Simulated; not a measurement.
# Ag2Be4, r2SCAN: a self-consistent calculation at fixed positions

Program: an electronic-structure code (development build), plane waves with its own PAW datasets. The cell is a known structure type with other elements put in, at an estimated volume, with no exact symmetry. It was generated, and needn't be a real material.

## Input

Lengths are in Å, energies in eV and positions fractional. Keys for the starting density, mixing and convergence are left out.

```yaml
crystal:
  lattice:
    - [-0.02208302, 3.15191693, 3.18794786]
    - [3.15763708, -0.03804104, 3.20390588]
    - [3.22323255, 3.23347142, -0.10363752]
  atoms:
    - { symbol: Ag, position: [0.01282, 0.9986, 0.997516] }
    - { symbol: Ag, position: [0.256966, 0.23857, 0.246355] }
    - { symbol: Be, position: [0.621768, 0.633442, 0.6187] }
    - { symbol: Be, position: [0.133886, 0.621807, 0.614696] }
    - { symbol: Be, position: [0.626465, 0.622307, 0.125816] }
    - { symbol: Be, position: [0.631551, 0.122279, 0.615299] }
kpoints:
  mp_grid: { grid: [5, 5, 5], shift: [0.5, 0.0, 0.5] }
magnetization:
  spin_polarized: false
scf:
  occupations: { method: fermi_dirac, width: 0.1374 }
  lower_state_search: "off"
hamiltonian:
  pseudopotentials: { kind: paw }
  xc: r2scan
basis:
  ecutwfc: 500
```

## Result

- Free energy: -15580.9904 eV per cell, -2596.8317 eV per atom (its zero depends on the PAW datasets)
- Energy extrapolated to zero smearing: -15580.9584 eV per cell
- Valence electrons: 46
- k-points at the start of the run: 63
- Spin: not polarised

Electrons near each atom are the smooth valence density's integral over a sphere (radii in Å: Ag 1.40, Be 1.31). The spheres may overlap, only waves up to 11 Å⁻¹ are summed, and the values aren't ionic charges.

| Atom | Electrons |
|---|---|
| Ag 1 | 18.30 |
| Ag 2 | 18.31 |
| Be 3 | 2.06 |
| Be 4 | 2.06 |
| Be 5 | 2.03 |
| Be 6 | 2.05 |

Long-wave Fourier components of the smooth valence density, as its integral over the cell times exp(-iG·r), in electrons:

| h k l | d, Å | Re | Im |
|---|---|---|---|
| 0 0 1 | 3.814 | 13.4 | -13.1 |
| 0 1 0 | 3.712 | 14.1 | -12.9 |
| 1 0 0 | 3.688 | 12.3 | -14.2 |
| 1 1 1 | 3.655 | 12.3 | 12.1 |
| 1 1 0 | 3.245 | 0.00 | -1.33 |
| 1 0 1 | 3.210 | 0.04 | -0.59 |
| 0 1 1 | 3.200 | 0.04 | -0.94 |
| 0 1 -1 | 2.325 | 20.1 | 0.39 |
| 1 0 -1 | 2.310 | 19.9 | -1.62 |
| 1 1 2 | 2.281 | 19.6 | 0.36 |
| 1 -1 0 | 2.252 | 19.3 | -1.94 |
| 1 2 1 | 2.249 | 19.3 | 0.73 |
| 2 1 1 | 2.241 | 19.2 | -1.24 |
| 1 1 -1 | 1.990 | 8.26 | -8.96 |

This state isn't known to be the ground state.
